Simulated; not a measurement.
# O6Li6Te, PBE: a self-consistent calculation at fixed positions

Program: an electronic-structure code (development build), plane waves with its own PAW datasets. The cell is strained, with displaced atoms. It was generated, and needn't be a real material.

## Input

Lengths are in Å, energies in eV and positions fractional. Keys for the starting density, mixing and convergence are left out.

```yaml
crystal:
  lattice:
    - [3.814935, 2.209461, 2.240018]
    - [-3.813186, 2.206156, 2.240289]
    - [-0.001988, -4.415256, 2.239797]
  atoms:
    - { symbol: O, position: [0.916204, 0.186611, 0.244579] }
    - { symbol: O, position: [0.33806, 0.94706, 0.236943] }
    - { symbol: O, position: [0.262695, 0.30109, 0.939529] }
    - { symbol: O, position: [0.084539, 0.792876, 0.633244] }
    - { symbol: O, position: [0.637304, 0.022042, 0.781034] }
    - { symbol: O, position: [0.761805, 0.744786, 0.084308] }
    - { symbol: Li, position: [0.597879, 0.293029, 0.04733] }
    - { symbol: Li, position: [0.06882, 0.624053, 0.297604] }
    - { symbol: Li, position: [0.314541, 0.097647, 0.595515] }
    - { symbol: Li, position: [0.434696, 0.665062, 0.87992] }
    - { symbol: Li, position: [0.885573, 0.457782, 0.736211] }
    - { symbol: Li, position: [0.741514, 0.922425, 0.44541] }
    - { symbol: Te, position: [0.015204, 0.974462, 0.967059] }
kpoints:
  mp_grid: { grid: [4, 4, 4], shift: [0.0, 0.5, 0.0] }
magnetization:
  spin_polarized: false
scf:
  occupations: { method: fermi_dirac }
  lower_state_search: "off"
hamiltonian:
  pseudopotentials: { kind: paw }
  xc: pbe
basis:
  ecutwfc: 420
```

## Result

- Free energy: -11614.9090 eV per cell, -893.4545 eV per atom (its zero depends on the PAW datasets)
- Energy extrapolated to zero smearing: -11614.9090 eV per cell
- Valence electrons: 70
- k-points at the start of the run: 32
- Spin: not polarised

Electrons near each atom are the smooth valence density's integral over a sphere (radii in Å: O 0.95, Li 1.40, Te 1.40). The spheres may overlap, only waves up to 11 Å⁻¹ are summed, and the values aren't ionic charges.

| Atom | Electrons |
|---|---|
| O 1 | 5.93 |
| O 2 | 5.78 |
| O 3 | 5.87 |
| O 4 | 5.88 |
| O 5 | 5.82 |
| O 6 | 5.95 |
| Li 7 | 5.07 |
| Li 8 | 4.40 |
| Li 9 | 4.90 |
| Li 10 | 4.38 |
| Li 11 | 3.14 |
| Li 12 | 4.28 |
| Te 13 | 16.30 |

Long-wave Fourier components of the smooth valence density, as its integral over the cell times exp(-iG·r), in electrons:

| h k l | d, Å | Re | Im |
|---|---|---|---|
| 0 0 1 | 4.717 | 18.8 | 1.63 |
| 1 0 0 | 4.713 | 13.9 | -0.57 |
| 0 1 0 | 4.712 | 22.7 | 3.92 |
| 1 0 -1 | 3.823 | 2.18 | 2.71 |
| 0 1 -1 | 3.820 | 6.18 | -2.96 |
| 1 -1 0 | 3.814 | 7.63 | -3.38 |
| 1 1 0 | 2.997 | 2.37 | 3.36 |
| 0 1 1 | 2.996 | 3.43 | -2.56 |
| 1 0 1 | 2.995 | 4.16 | -0.25 |
| 1 1 -1 | 2.971 | 12.1 | 0.25 |
| 1 -1 -1 | 2.967 | 13.8 | 0.15 |
| 1 -1 1 | 2.965 | 17.4 | 2.94 |
| 0 0 2 | 2.358 | 0.30 | -0.02 |
| 2 0 0 | 2.357 | 1.37 | 0.44 |

This state isn't known to be the ground state.
